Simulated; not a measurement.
# AsGe, PBE: a self-consistent calculation at fixed positions

Program: an electronic-structure code (development build), plane waves with its own PAW datasets. The cell is a slab in vacuum. It was generated, and needn't be a real material.

## Input

Lengths are in Å, energies in eV and positions fractional. Keys for the starting density, mixing and convergence are left out.

```yaml
crystal:
  lattice:
    - [3.701819, 0.0, 0.0]
    - [0.039324, 3.697055, 0.0]
    - [0.0, 0.0, 15.51492481]
  atoms:
    - { symbol: As, position: [0.234092, 0.761824, 0.48042369] }
    - { symbol: Ge, position: [0.71951, 0.217416, 0.51957631] }
kpoints:
  mp_grid: { grid: [5, 5, 1], shift: [0.0, 0.0, 0.0] }
magnetization:
  spin_polarized: false
scf:
  occupations: { method: fermi_dirac }
hamiltonian:
  pseudopotentials: { kind: paw }
  xc: pbe
basis:
  ecutwfc: 420
efield:
  axis: 3
  dipole_correction: true
```

## Result

- Free energy: -9149.9876 eV per cell, -4574.9938 eV per atom (its zero depends on the PAW datasets)
- Energy extrapolated to zero smearing: -9149.9662 eV per cell
- Valence electrons: 29
- k-points at the start of the run: 13
- Spin: not polarised

Electrons near each atom are the smooth valence density's integral over a sphere (radii in Å: As 1.40, Ge 1.40). The spheres may overlap, only waves up to 11 Å⁻¹ are summed, and the values aren't ionic charges.

| Atom | Electrons |
|---|---|
| As 1 | 13.90 |
| Ge 2 | 12.66 |

Long-wave Fourier components of the smooth valence density, as its integral over the cell times exp(-iG·r), in electrons:

| h k l | d, Å | Re | Im |
|---|---|---|---|
| 0 0 1 | 15.515 | -28.2 | -0.13 |
| 0 0 2 | 7.758 | 26.1 | 0.23 |
| 0 0 3 | 5.172 | -23.2 | -0.27 |
| 0 0 4 | 3.879 | 19.8 | 0.25 |
| 1 0 0 | 3.702 | -0.90 | -0.85 |
| 0 1 0 | 3.697 | 3.02 | 0.91 |
| 1 0 1 | 3.601 | -1.74 | 0.43 |
| 1 0 -1 | 3.601 | 3.50 | 1.18 |
| 0 1 1 | 3.596 | -0.34 | -0.71 |
| 0 1 -1 | 3.596 | -5.57 | -1.01 |
| 1 0 2 | 3.341 | 4.17 | 0.05 |
| 1 0 -2 | 3.341 | -5.85 | -1.40 |
| 0 1 2 | 3.337 | -2.22 | 0.43 |
| 0 1 -2 | 3.337 | 7.80 | 1.02 |

This state isn't known to be the ground state.
